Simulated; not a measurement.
# Se2LuCs, r2SCAN: a self-consistent calculation at fixed positions

Program: an electronic-structure code (development build), plane waves with its own PAW datasets. The cell is a known structure type with other elements put in, then strained and with its atoms displaced. It was generated, and needn't be a real material.

## Input

Lengths are in Å, energies in eV and positions fractional. Keys for the starting density, mixing and convergence are left out.

```yaml
crystal:
  lattice:
    - [4.247836, -0.206584, 0.024556]
    - [-2.302825, 3.624652, 0.079257]
    - [0.166079, -2.146096, 7.821272]
  atoms:
    - { symbol: Se, position: [0.225039, 0.492686, 0.660774] }
    - { symbol: Se, position: [0.7377, 0.543297, 0.3101] }
    - { symbol: Lu, position: [0.44436, 0.008631, 0.486465] }
    - { symbol: Cs, position: [0.121599, 0.054282, 0.991687] }
kpoints:
  mp_grid: { grid: [5, 5, 3], shift: [0.5, 0.0, 0.0] }
magnetization:
  spin_polarized: false
scf:
  occupations: { method: fermi_dirac }
  lower_state_search: "off"
hamiltonian:
  pseudopotentials: { kind: paw }
  xc: r2scan
basis:
  ecutwfc: 500
```

## Result

- Free energy: -31392.9373 eV per cell, -7848.2343 eV per atom (its zero depends on the PAW datasets)
- Energy extrapolated to zero smearing: -31392.9373 eV per cell
- Valence electrons: 66
- k-points at the start of the run: 38
- Spin: not polarised

Electrons near each atom are the smooth valence density's integral over a sphere (radii in Å: Se 1.40, Lu 1.40, Cs 1.40). The spheres may overlap, only waves up to 11 Å⁻¹ are summed, and the values aren't ionic charges.

| Atom | Electrons |
|---|---|
| Se 1 | 15.24 |
| Se 2 | 15.28 |
| Lu 3 | 22.91 |
| Cs 4 | 6.72 |

Long-wave Fourier components of the smooth valence density, as its integral over the cell times exp(-iG·r), in electrons:

| h k l | d, Å | Re | Im |
|---|---|---|---|
| 0 0 1 | 7.874 | -29.4 | -2.83 |
| 0 0 2 | 3.937 | 8.90 | 1.04 |
| 1 -1 0 | 3.754 | -10.8 | -8.65 |
| 1 -1 1 | 3.597 | -1.40 | 0.11 |
| 1 0 0 | 3.455 | -13.6 | -8.87 |
| 0 1 -1 | 3.441 | -7.54 | -0.40 |
| 0 1 0 | 3.409 | -1.45 | 0.40 |
| 1 0 -1 | 3.297 | -1.28 | 1.61 |
| 1 -1 -1 | 3.213 | 39.0 | 6.68 |
| 1 0 1 | 3.046 | 37.0 | 9.28 |
| 0 1 -2 | 2.947 | 33.9 | -9.51 |
| 1 -1 2 | 2.938 | 2.97 | -3.76 |
| 0 1 1 | 2.888 | -1.64 | -1.57 |
| 1 0 -2 | 2.748 | 1.60 | -5.88 |

This state isn't known to be the ground state.
